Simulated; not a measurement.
# Er5Yb, PBE: a self-consistent calculation at fixed positions

Program: an electronic-structure code (development build), plane waves with its own PAW datasets. The cell is a known structure type with other elements put in, at an estimated volume. It was generated, and needn't be a real material.

## Input

Lengths are in Å, energies in eV and positions fractional. Keys for the starting density, mixing and convergence are left out.

```yaml
crystal:
  lattice:
    - [2.98899941, 5.1770948, 0.0]
    - [-2.98899941, 5.1770948, 0.0]
    - [0.0, 0.0, 4.8656174]
  atoms:
    - { symbol: Er, position: [0.3333, 0.3334, 0.0] }
    - { symbol: Er, position: [0.6666, 0.6667, 0.0] }
    - { symbol: Er, position: [0.5, 0.5, 0.5] }
    - { symbol: Er, position: [0.5, 0.0, 0.5] }
    - { symbol: Er, position: [0.0, 0.5, 0.5] }
    - { symbol: Yb, position: [0.0, 0.0, 0.0] }
kpoints:
  mp_grid: { grid: [4, 4, 4], shift: [0.0, 0.0, 0.0] }
magnetization:
  spin_polarized: true
scf:
  occupations: { method: fermi_dirac, width: 0.025 }
hamiltonian:
  pseudopotentials: { kind: paw }
  xc: pbe
basis:
  ecutwfc: 420
```

## Result

- Free energy: -74226.7854 eV per cell, -12371.1309 eV per atom (its zero depends on the PAW datasets)
- Energy extrapolated to zero smearing: -74226.7641 eV per cell
- Valence electrons: 134
- k-points at the start of the run: 36 (the crystal's symmetry wasn't imposed)
- Spin: collinear
- Total spin moment of the cell: about 11.9 μB

Electrons near each atom are the smooth valence density's integral over a sphere (radii in Å: Er 1.40, Yb 1.40). The spheres may overlap, only waves up to 11 Å⁻¹ are summed, and the values aren't ionic charges. The spin moments are the program's own, from other spheres that don't overlap.

| Atom | Electrons | Spin moment, μB |
|---|---|---|
| Er 1 | 20.29 | 2.45 |
| Er 2 | 20.29 | 2.45 |
| Er 3 | 20.33 | 2.44 |
| Er 4 | 20.32 | 2.43 |
| Er 5 | 20.32 | 2.43 |
| Yb 6 | 22.00 | 0.00 |

Long-wave Fourier components of the smooth valence density, as its integral over the cell times exp(-iG·r), in electrons:

| h k l | d, Å | Re | Im |
|---|---|---|---|
| 0 1 0 | 5.177 | -16.7 | 0.01 |
| 1 0 0 | 5.177 | -16.7 | -0.01 |
| 1 1 0 | 5.177 | -16.7 | 0.00 |
| 0 0 1 | 4.866 | 1.93 | 0.00 |
| 0 1 1 | 3.546 | 18.0 | 0.00 |
| 0 1 -1 | 3.546 | 18.0 | 0.01 |
| 1 0 1 | 3.546 | 18.0 | 0.00 |
| 1 0 -1 | 3.546 | 18.0 | -0.01 |
| 1 1 1 | 3.546 | 18.0 | 0.00 |
| 1 1 -1 | 3.546 | 18.0 | 0.00 |
| 1 -1 0 | 2.989 | 31.0 | 0.02 |
| 1 2 0 | 2.989 | 31.0 | -0.01 |
| 2 1 0 | 2.989 | 31.0 | 0.01 |
| 0 2 0 | 2.588 | 40.9 | 0.01 |

This state isn't known to be the ground state. An open f shell has many self-consistent states, and a run often ends in a higher one.
